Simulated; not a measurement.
# Ba2P2Pt2, r2SCAN: a self-consistent calculation at fixed positions

Program: an electronic-structure code (development build), plane waves with its own PAW datasets. The cell is a known structure type with other elements put in, at an estimated volume. It was generated, and needn't be a real material.

## Input

Lengths are in Å, energies in eV and positions fractional. Keys for the starting density, mixing and convergence are left out.

```yaml
crystal:
  lattice:
    - [2.199029, 3.808829, 0.0]
    - [-2.199029, 3.808829, 0.0]
    - [0.0, 0.0, 8.635688]
  atoms:
    - { symbol: Ba, position: [0.0, 0.0, 0.0] }
    - { symbol: Ba, position: [0.0, 0.0, 0.5] }
    - { symbol: P, position: [0.3333, 0.3334, 0.25] }
    - { symbol: P, position: [0.6666, 0.6667, 0.75] }
    - { symbol: Pt, position: [0.3333, 0.3334, 0.75] }
    - { symbol: Pt, position: [0.6666, 0.6667, 0.25] }
kpoints:
  mp_grid: { grid: [5, 5, 2], shift: [0.0, 0.0, 0.5] }
magnetization:
  spin_polarized: false
scf:
  occupations: { method: cold, width: 0.1299 }
  lower_state_search: "off"
hamiltonian:
  pseudopotentials: { kind: paw }
  xc: r2scan
basis:
  ecutwfc: 500
```

## Result

- Free energy: -38527.1649 eV per cell, -6421.1942 eV per atom (its zero depends on the PAW datasets)
- Energy extrapolated to zero smearing: -38527.1708 eV per cell
- Valence electrons: 66
- k-points at the start of the run: 9
- Spin: not polarised

Electrons near each atom are the smooth valence density's integral over a sphere (radii in Å: Ba 1.40, P 1.39, Pt 1.40). The spheres may overlap, only waves up to 11 Å⁻¹ are summed, and the values aren't ionic charges.

| Atom | Electrons |
|---|---|
| Ba 1 | 7.41 |
| Ba 2 | 7.41 |
| P 3 | 4.54 |
| P 4 | 4.54 |
| Pt 5 | 17.02 |
| Pt 6 | 17.02 |

Long-wave Fourier components of the smooth valence density, as the integral over the cell of the density times exp(-iG·r), in electrons:

| h k l | d, Å | Re | Im |
|---|---|---|---|
| 0 0 2 | 4.318 | -22.9 | 0.00 |
| 1 0 0 | 3.809 | -5.93 | -0.01 |
| 0 1 0 | 3.809 | -5.93 | 0.01 |
| 1 1 0 | 3.809 | -5.92 | 0.00 |
| 1 0 1 | 3.485 | 17.3 | 0.01 |
| 1 0 -1 | 3.485 | -17.3 | -0.01 |
| 0 1 1 | 3.485 | 17.3 | -0.01 |
| 0 1 -1 | 3.485 | -17.3 | 0.01 |
| 1 1 1 | 3.485 | -17.3 | 0.00 |
| 1 1 -1 | 3.485 | 17.3 | 0.00 |
| 1 0 2 | 2.856 | 18.1 | 0.00 |
| 1 0 -2 | 2.856 | 18.1 | 0.00 |
| 0 1 2 | 2.856 | 18.1 | 0.00 |
| 0 1 -2 | 2.856 | 18.1 | 0.00 |

This state isn't known to be the ground state.
